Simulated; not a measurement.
# Si4NaK3Co2, PBE +U: a self-consistent calculation at fixed positions

Program: an electronic-structure code (development build), plane waves with its own PAW datasets. The cell is a crystal's, with a point defect. It was generated, and needn't be a real material.

## Input

Lengths are in Å, energies in eV and positions fractional. Keys for the starting density, mixing and convergence are left out.

```yaml
crystal:
  lattice:
    - [-0.090038, 4.323681, -0.001326]
    - [5.420577, -2.276075, 0.018538]
    - [-0.46136, 2.17286, -9.085372]
  atoms:
    - { symbol: Si, position: [0.342031, 0.283481, 0.563439] }
    - { symbol: Si, position: [0.6437, 0.759505, 0.454207] }
    - { symbol: Na, position: [0.134478, 0.254364, 0.88723] }
    - { symbol: K, position: [0.765597, 0.729315, 0.107817] }
    - { symbol: K, position: [0.002013, 0.663267, 0.663401] }
    - { symbol: K, position: [0.000533, 0.326635, 0.318713] }
    - { symbol: Co, position: [0.327471, 0.941716, 0.372392] }
    - { symbol: Co, position: [0.719155, 0.088982, 0.605457] }
    - { symbol: Si, position: [0.489425, 0.871664, 0.873176] }
    - { symbol: Si, position: [0.478747, 0.117206, 0.122276] }
kpoints:
  mp_grid: { grid: [5, 4, 2], shift: [0.0, 0.5, 0.0] }
magnetization:
  spin_polarized: false
scf:
  occupations: { method: fermi_dirac }
  lower_state_search: "off"
hamiltonian:
  pseudopotentials: { kind: paw }
  xc: pbe
  hubbard:
    projectors: all-electron-ortho-atomic
    sites: [{ species: Co, l: d, u_eff: 1.63 }]
basis:
  ecutwfc: 420
```

## Result

- Free energy: -18888.8456 eV per cell, -1888.8846 eV per atom (its zero depends on the PAW datasets)
- Energy extrapolated to zero smearing: -18888.7338 eV per cell
- Valence electrons: 86
- k-points at the start of the run: 20
- Spin: not polarised

Electrons near each atom are the smooth valence density's integral over a sphere (radii in Å: Si 1.40, Na 1.40, K 1.40, Co 1.39). The spheres may overlap, only waves up to 11 Å⁻¹ are summed, and the values aren't ionic charges.

| Atom | Electrons |
|---|---|
| Si 1 | 3.23 |
| Si 2 | 3.39 |
| Na 3 | 8.34 |
| K 4 | 7.97 |
| K 5 | 8.03 |
| K 6 | 8.00 |
| Co 7 | 16.58 |
| Co 8 | 16.70 |
| Si 9 | 3.03 |
| Si 10 | 3.14 |

Eigenvalues of the Hubbard occupation matrices (for one spin):

- Co 7 3d: 0.76 0.78 0.80 0.82 0.88
- Co 8 3d: 0.78 0.78 0.79 0.82 0.88

Long-wave Fourier components of the smooth valence density, as its integral over the cell times exp(-iG·r), in electrons:

| h k l | d, Å | Re | Im |
|---|---|---|---|
| 0 0 1 | 9.083 | -20.8 | -1.30 |
| 0 1 0 | 5.366 | 22.8 | -3.46 |
| 0 1 -1 | 4.722 | -21.2 | 3.64 |
| 0 0 2 | 4.542 | 1.82 | 0.19 |
| 0 1 1 | 4.524 | -7.76 | -0.94 |
| 1 -1 1 | 3.986 | 12.8 | 2.04 |
| 1 -1 0 | 3.954 | -14.6 | 5.33 |
| 1 0 0 | 3.875 | 2.44 | 1.45 |
| 1 0 1 | 3.847 | -4.58 | 3.60 |
| 0 1 -2 | 3.554 | 0.48 | -3.45 |
| 1 -1 2 | 3.407 | 6.16 | 1.15 |
| 0 1 2 | 3.386 | 9.94 | 2.19 |
| 1 -1 -1 | 3.347 | 29.9 | -0.64 |
| 1 0 -1 | 3.336 | 13.5 | -7.13 |

This state isn't known to be the ground state.
